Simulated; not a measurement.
# MnPt3, PBE +U with spin-orbit coupling: a self-consistent calculation at fixed positions

Program: an electronic-structure code (development build), plane waves with its own PAW datasets. The cell is strained, with displaced atoms. It was generated, and needn't be a real material.

## Input

Lengths are in Å, energies in eV and positions fractional. Keys for the starting density, mixing and convergence are left out.

```yaml
crystal:
  lattice:
    - [3.92528, 0.021379, 0.002844]
    - [0.021379, 3.870547, -0.004461]
    - [0.002844, -0.004461, 3.883665]
  atoms:
    - { symbol: Mn, position: [0.018538, 0.050957, 0.035886], spin: 4.5, spin_axis: [0.00073, -0.00115, 1.0] }
    - { symbol: Pt, position: [0.999951, 0.505993, 0.439307] }
    - { symbol: Pt, position: [0.576498, 0.99577, 0.507673] }
    - { symbol: Pt, position: [0.476984, 0.43461, 0.968515] }
kpoints:
  mp_grid: { grid: [5, 5, 5], shift: [0.5, 0.0, 0.0] }
magnetization:
  noncollinear: true
  spin_orbit: true
scf:
  occupations: { method: fermi_dirac }
hamiltonian:
  pseudopotentials: { kind: paw_fr }
  xc: pbe
  hubbard:
    projectors: all-electron-ortho-atomic
    sites: [{ species: Mn, l: d, u_eff: 5.9 }]
basis:
  ecutwfc: 420
```

## Result

- Free energy: -41569.4560 eV per cell, -10392.3640 eV per atom (its zero depends on the PAW datasets)
- Energy extrapolated to zero smearing: -41569.4037 eV per cell
- Valence electrons: 69
- k-points at the start of the run: 125
- Spin: spinor wavefunctions
- Total spin moment of the cell: about (3.6, -0.1, 2.7) μB

Electrons near each atom are the smooth valence density's integral over a sphere (radii in Å: Mn 1.40, Pt 1.40). The spheres may overlap, only waves up to 11 Å⁻¹ are summed, and the values aren't ionic charges. The spin moments are the program's own, under a smooth weight round each atom that overlaps its neighbours', so an atom can show some of a neighbour's spin and they needn't add up to the total.

| Atom | Electrons | Spin moment (x, y, z), μB |
|---|---|---|
| Mn 1 | 14.73 | 3.18, -0.06, 2.42 |
| Pt 2 | 17.29 | 0.08, 0.00, 0.05 |
| Pt 3 | 17.27 | 0.03, 0.00, 0.02 |
| Pt 4 | 17.28 | 0.07, 0.00, 0.05 |

Eigenvalues of the Hubbard occupation matrices (spin and orbital together):

- Mn 1 3d: 0.07 0.08 0.09 0.10 0.13 0.98 0.98 0.99 0.99 0.99

Long-wave Fourier components of the smooth valence density, as its integral over the cell times exp(-iG·r), in electrons:

| h k l | d, Å | Re | Im |
|---|---|---|---|
| 1 0 0 | 3.925 | 0.16 | 2.84 |
| 0 0 1 | 3.884 | -0.95 | -4.34 |
| 0 1 0 | 3.870 | -0.87 | -8.14 |
| 1 1 0 | 2.771 | -1.64 | 5.91 |
| 1 0 1 | 2.763 | -0.82 | -15.4 |
| 1 0 -1 | 2.759 | -0.45 | 1.14 |
| 0 1 -1 | 2.745 | -0.81 | -7.82 |
| 1 -1 0 | 2.741 | 0.55 | 3.84 |
| 0 1 1 | 2.738 | -0.39 | -7.20 |
| 1 1 -1 | 2.256 | 29.5 | -5.24 |
| 1 1 1 | 2.255 | 26.2 | -0.99 |
| 1 -1 1 | 2.242 | 29.4 | -1.62 |
| 1 -1 -1 | 2.237 | 28.4 | -5.89 |
| 2 0 0 | 1.962 | 22.7 | -4.96 |

This state isn't known to be the ground state.
